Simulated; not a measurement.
# Cr4B12Ce2, a composed functional +U: a self-consistent calculation at fixed positions

Program: an electronic-structure code (development build), plane waves with its own PAW datasets. The cell is disordered. It was generated, and needn't be a real material.

## Input

Lengths are in Å, energies in eV and positions fractional. Keys for the starting density, mixing and convergence are left out.

```yaml
crystal:
  lattice:
    - [5.081702, 0.014117, 0.492869]
    - [-0.320069, 6.304195, -0.072164]
    - [1.109931, 0.576179, 5.551687]
  atoms:
    - { symbol: Cr, position: [0.129565, 0.051368, 0.639083], spin: 3.0 }
    - { symbol: Cr, position: [0.841445, 0.716429, 0.147858], spin: -3.0 }
    - { symbol: Cr, position: [0.889085, 0.680059, 0.628159], spin: 3.0 }
    - { symbol: Cr, position: [0.882456, 0.346994, 0.336522], spin: -3.0 }
    - { symbol: B, position: [0.671842, 0.191605, 0.136257] }
    - { symbol: B, position: [0.145173, 0.615631, 0.289831] }
    - { symbol: B, position: [0.514842, 0.899466, 0.732551] }
    - { symbol: B, position: [0.619099, 0.252205, 0.849566] }
    - { symbol: B, position: [0.433377, 0.741668, 0.331929] }
    - { symbol: B, position: [0.516821, 0.981458, 0.432728] }
    - { symbol: B, position: [0.950058, 0.338575, 0.674752] }
    - { symbol: B, position: [0.60044, 0.559569, 0.471503] }
    - { symbol: B, position: [0.528689, 0.765543, 0.006293] }
    - { symbol: B, position: [0.753016, 0.99439, 0.935447] }
    - { symbol: B, position: [0.485333, 0.254876, 0.554293] }
    - { symbol: B, position: [0.265074, 0.418819, 0.455159] }
    - { symbol: Ce, position: [0.222276, 0.041767, 0.134966], spin: 1.0 }
    - { symbol: Ce, position: [0.260572, 0.502508, 0.870837], spin: -1.0 }
kpoints:
  mp_grid: { grid: [4, 3, 4], shift: [0.0, 0.0, 0.0] }
magnetization:
  spin_polarized: true
scf:
  occupations: { method: fermi_dirac, width: 0.0102 }
hamiltonian:
  pseudopotentials: { kind: paw }
  xc:
    exchange: { pbe: { weight: 1.0, kappa: 0.707, mu: 0.1102 } }
    correlation: lda
  hubbard:
    projectors: all-electron-ortho-atomic
    sites:
      - { species: Ce, l: f, u_eff: 6.56 }
      - { species: Cr, l: d, u_eff: 3.0 }
basis:
  ecutwfc: 420
```

## Result

- Free energy: -28347.2715 eV per cell, -1574.8484 eV per atom (its zero depends on the PAW datasets)
- Energy extrapolated to zero smearing: -28347.2706 eV per cell
- Valence electrons: 116
- k-points at the start of the run: 26
- Spin: collinear
- Total spin moment of the cell: about -1.5 μB

Electrons near each atom are the smooth valence density's integral over a sphere (radii in Å: Cr 1.40, B 1.15, Ce 1.40). The spheres may overlap, only waves up to 11 Å⁻¹ are summed, and the values aren't ionic charges. The spin moments are the program's own, from other spheres that don't overlap.

| Atom | Electrons | Spin moment, μB |
|---|---|---|
| Cr 1 | 13.99 | 2.56 |
| Cr 2 | 14.28 | 2.20 |
| Cr 3 | 13.77 | -2.60 |
| Cr 4 | 14.41 | -2.04 |
| B 5 | 3.17 | 0.05 |
| B 6 | 3.53 | 0.02 |
| B 7 | 3.08 | 0.00 |
| B 8 | 3.25 | 0.01 |
| B 9 | 3.55 | -0.01 |
| B 10 | 3.26 | 0.00 |
| B 11 | 3.40 | 0.01 |
| B 12 | 3.44 | 0.07 |
| B 13 | 3.52 | 0.00 |
| B 14 | 3.34 | -0.02 |
| B 15 | 3.26 | -0.01 |
| B 16 | 3.39 | 0.00 |
| Ce 17 | 9.89 | -0.88 |
| Ce 18 | 9.95 | -0.87 |

Long-wave Fourier components of the smooth valence density, as its integral over the cell times exp(-iG·r), in electrons:

| h k l | d, Å | Re | Im |
|---|---|---|---|
| 0 1 0 | 6.275 | -3.47 | 5.87 |
| 0 0 1 | 5.422 | -8.05 | -2.50 |
| 1 0 0 | 4.875 | 21.1 | 4.33 |
| 0 1 1 | 4.318 | 2.49 | 10.5 |
| 1 0 1 | 4.309 | 2.17 | -3.24 |
| 1 -1 0 | 3.998 | 5.45 | -14.0 |
| 0 1 -1 | 3.916 | 3.69 | 1.82 |
| 1 1 0 | 3.716 | -14.7 | -9.99 |
| 1 1 1 | 3.571 | -9.38 | 14.1 |
| 1 -1 1 | 3.533 | 1.96 | 16.9 |
| 1 0 -1 | 3.189 | -18.6 | -0.30 |
| 0 2 0 | 3.137 | -3.60 | -9.54 |
| 1 -1 -1 | 2.975 | 1.51 | -4.26 |
| 0 2 1 | 2.839 | 6.96 | 10.1 |

This state isn't known to be the ground state. An open f shell has many self-consistent states, and a run often ends in a higher one.
